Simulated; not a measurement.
# O7Sb4, r2SCAN: a self-consistent calculation at fixed positions

Program: an electronic-structure code (development build), plane waves with its own PAW datasets. The cell is a known structure type with other elements put in, then strained and with its atoms displaced. It was generated, and needn't be a real material.

## Input

Lengths are in Å, energies in eV and positions fractional. Keys for the starting density, mixing and convergence are left out.

```yaml
crystal:
  lattice:
    - [-3.470102, 0.003533, 4.597085]
    - [1.077321, -5.059477, -0.002213]
    - [3.473655, 0.001241, 4.59977]
  atoms:
    - { symbol: O, position: [0.998375, 0.998924, 0.004421] }
    - { symbol: O, position: [0.599704, 0.776921, 0.404321] }
    - { symbol: O, position: [0.415059, 0.219167, 0.587418] }
    - { symbol: O, position: [0.925548, 0.296298, 0.397328] }
    - { symbol: O, position: [0.400862, 0.708127, 0.918688] }
    - { symbol: O, position: [0.077633, 0.718384, 0.596201] }
    - { symbol: O, position: [0.597441, 0.290073, 0.078458] }
    - { symbol: Sb, position: [0.306099, 0.497241, 0.309867] }
    - { symbol: Sb, position: [0.6977, 0.504015, 0.697556] }
    - { symbol: Sb, position: [0.774636, 0.092174, 0.22693] }
    - { symbol: Sb, position: [0.231343, 0.906161, 0.771311] }
kpoints:
  mp_grid: { grid: [4, 4, 4], shift: [0.0, 0.5, 0.0] }
magnetization:
  spin_polarized: false
scf:
  occupations: { method: fermi_dirac }
  lower_state_search: "off"
hamiltonian:
  pseudopotentials: { kind: paw }
  xc: r2scan
basis:
  ecutwfc: 500
```

## Result

- Free energy: -29965.5931 eV per cell, -2724.1448 eV per atom (its zero depends on the PAW datasets)
- Energy extrapolated to zero smearing: -29965.5511 eV per cell
- Valence electrons: 102
- k-points at the start of the run: 32
- Spin: not polarised

Electrons near each atom are the smooth valence density's integral over a sphere (radii in Å: O 0.95, Sb 1.40). The spheres may overlap, only waves up to 11 Å⁻¹ are summed, and the values aren't ionic charges.

| Atom | Electrons |
|---|---|
| O 1 | 6.10 |
| O 2 | 5.84 |
| O 3 | 5.82 |
| O 4 | 5.83 |
| O 5 | 5.85 |
| O 6 | 5.85 |
| O 7 | 5.83 |
| Sb 8 | 12.97 |
| Sb 9 | 12.97 |
| Sb 10 | 14.87 |
| Sb 11 | 14.78 |

Long-wave Fourier components of the smooth valence density, as its integral over the cell times exp(-iG·r), in electrons:

| h k l | d, Å | Re | Im |
|---|---|---|---|
| 0 0 1 | 5.466 | -8.14 | -0.28 |
| 1 0 0 | 5.460 | -7.83 | 0.38 |
| 0 1 0 | 5.059 | -2.04 | 0.37 |
| 1 0 1 | 4.598 | 11.6 | -0.12 |
| 1 -1 0 | 4.068 | -3.00 | -0.32 |
| 0 1 1 | 4.067 | -4.05 | -0.24 |
| 0 1 -1 | 3.437 | 27.7 | -0.12 |
| 1 1 0 | 3.434 | 26.6 | -0.02 |
| 1 -1 1 | 3.405 | 39.0 | -0.45 |
| 1 1 1 | 3.401 | 39.8 | -0.32 |
| 1 0 -1 | 3.396 | -9.55 | 0.89 |
| 1 -1 -1 | 3.139 | -36.2 | 1.02 |
| 1 0 2 | 2.795 | 12.9 | -1.15 |
| 2 0 1 | 2.793 | 12.3 | -0.32 |

This state isn't known to be the ground state.
